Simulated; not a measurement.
# Li3TbHg2, PBE: a self-consistent calculation at fixed positions

Program: an electronic-structure code (development build), plane waves with its own PAW datasets. The cell is a known structure type with other elements put in, at an estimated volume. It was generated, and needn't be a real material.

## Input

Lengths are in Å, energies in eV and positions fractional. Keys for the starting density, mixing and convergence are left out.

```yaml
crystal:
  lattice:
    - [4.434121, 0.0, 0.0]
    - [-2.21706, 3.840065, 0.0]
    - [0.0, 0.0, 7.019963]
  atoms:
    - { symbol: Li, position: [0.3333, 0.6667, 0.647] }
    - { symbol: Li, position: [0.6667, 0.3333, 0.353] }
    - { symbol: Li, position: [0.0, 0.0, 0.5] }
    - { symbol: Tb, position: [0.0, 0.0, 0.0] }
    - { symbol: Hg, position: [0.3333, 0.6667, 0.24492] }
    - { symbol: Hg, position: [0.6667, 0.3333, 0.75508] }
kpoints:
  mp_grid: { grid: [5, 5, 3], shift: [0.0, 0.0, 0.0] }
magnetization:
  spin_polarized: false
scf:
  occupations: { method: cold, width: 0.1227 }
  lower_state_search: "off"
hamiltonian:
  pseudopotentials: { kind: paw }
  xc: pbe
basis:
  ecutwfc: 420
```

## Result

- Free energy: -38181.0302 eV per cell, -6363.5050 eV per atom (its zero depends on the PAW datasets)
- Energy extrapolated to zero smearing: -38181.0495 eV per cell
- Valence electrons: 68
- k-points at the start of the run: 24
- Spin: not polarised

Electrons near each atom are the smooth valence density's integral over a sphere (radii in Å: Li 1.40, Tb 1.40, Hg 1.40). The spheres may overlap, only waves up to 11 Å⁻¹ are summed, and the values aren't ionic charges.

| Atom | Electrons |
|---|---|
| Li 1 | 2.84 |
| Li 2 | 2.84 |
| Li 3 | 2.65 |
| Tb 4 | 16.83 |
| Hg 5 | 18.69 |
| Hg 6 | 18.69 |

Long-wave Fourier components of the smooth valence density, as its integral over the cell times exp(-iG·r), in electrons:

| h k l | d, Å | Re | Im |
|---|---|---|---|
| 0 0 1 | 7.020 | 12.3 | 0.00 |
| 0 1 0 | 3.840 | -1.19 | 0.00 |
| 1 0 0 | 3.840 | -1.19 | 0.00 |
| 1 -1 0 | 3.840 | -1.20 | 0.00 |
| 0 0 2 | 3.510 | -14.2 | 0.00 |
| 0 1 1 | 3.369 | 32.2 | 0.00 |
| 0 1 -1 | 3.369 | -9.48 | 0.00 |
| 1 0 1 | 3.369 | -9.48 | 0.00 |
| 1 0 -1 | 3.369 | 32.2 | 0.00 |
| 1 -1 1 | 3.369 | 32.2 | 0.00 |
| 1 -1 -1 | 3.369 | -9.47 | 0.00 |
| 0 1 2 | 2.591 | 27.3 | 0.00 |
| 0 1 -2 | 2.591 | 19.2 | 0.00 |
| 1 0 2 | 2.591 | 19.2 | 0.00 |

This state isn't known to be the ground state.
